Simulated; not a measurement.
# Ti2Te6Ir2, r2SCAN: a self-consistent calculation at fixed positions

Program: an electronic-structure code (development build), plane waves with its own PAW datasets. The cell is a known structure type with other elements put in, at an estimated volume. It was generated, and needn't be a real material.

## Input

Lengths are in Å, energies in eV and positions fractional. Keys for the starting density, mixing and convergence are left out.

```yaml
crystal:
  lattice:
    - [7.317795, 0.0, 0.0]
    - [0.0, 3.581343, 0.0]
    - [-3.231517, 0.0, 9.300564]
  atoms:
    - { symbol: Ti, position: [0.3339, 0.3443, 0.30055] }
    - { symbol: Ti, position: [0.6661, 0.8443, 0.69945] }
    - { symbol: Te, position: [0.9392, 0.362, 0.1864] }
    - { symbol: Te, position: [0.0608, 0.862, 0.8136] }
    - { symbol: Te, position: [0.4835, 0.863, 0.1588] }
    - { symbol: Te, position: [0.5165, 0.363, 0.8412] }
    - { symbol: Te, position: [0.7177, 0.367, 0.497] }
    - { symbol: Te, position: [0.2823, 0.867, 0.503] }
    - { symbol: Ir, position: [0.1151, 0.863, 0.0891] }
    - { symbol: Ir, position: [0.8849, 0.363, 0.9109] }
kpoints:
  mp_grid: { grid: [3, 5, 2], shift: [0.5, 0.0, 0.5] }
magnetization:
  spin_polarized: false
scf:
  occupations: { method: cold, width: 0.0592 }
  lower_state_search: "off"
hamiltonian:
  pseudopotentials: { kind: paw }
  xc: r2scan
basis:
  ecutwfc: 500
```

## Result

- Free energy: -70878.9648 eV per cell, -7087.8965 eV per atom (its zero depends on the PAW datasets)
- Energy extrapolated to zero smearing: -70878.9645 eV per cell
- Valence electrons: 154
- k-points at the start of the run: 9
- Spin: not polarised

Electrons near each atom are the smooth valence density's integral over a sphere (radii in Å: Ti 1.40, Te 1.40, Ir 1.40). The spheres may overlap, only waves up to 11 Å⁻¹ are summed, and the values aren't ionic charges.

| Atom | Electrons |
|---|---|
| Ti 1 | 10.98 |
| Ti 2 | 10.98 |
| Te 3 | 14.28 |
| Te 4 | 14.28 |
| Te 5 | 14.25 |
| Te 6 | 14.25 |
| Te 7 | 14.17 |
| Te 8 | 14.17 |
| Ir 9 | 16.33 |
| Ir 10 | 16.33 |

Long-wave Fourier components of the smooth valence density, as its integral over the cell times exp(-iG·r), in electrons:

| h k l | d, Å | Re | Im |
|---|---|---|---|
| 0 0 1 | 9.301 | 17.9 | 0.00 |
| 1 0 0 | 6.912 | 4.31 | 0.00 |
| 1 0 -1 | 6.700 | 43.6 | 0.00 |
| 1 0 1 | 4.839 | 2.34 | 0.00 |
| 0 0 2 | 4.650 | -5.97 | 0.00 |
| 1 0 -2 | 4.625 | 8.69 | 0.00 |
| 2 0 -1 | 3.655 | 24.1 | 0.00 |
| 2 0 0 | 3.456 | 11.2 | 0.00 |
| 1 0 2 | 3.379 | 2.39 | 0.00 |
| 2 0 -2 | 3.350 | -16.4 | 0.00 |
| 0 1 1 | 3.342 | -5.17 | 1.96 |
| 0 1 -1 | 3.342 | 5.17 | -1.96 |
| 1 0 -3 | 3.256 | 6.59 | 0.00 |
| 1 1 0 | 3.180 | 21.2 | -20.9 |

This state isn't known to be the ground state.
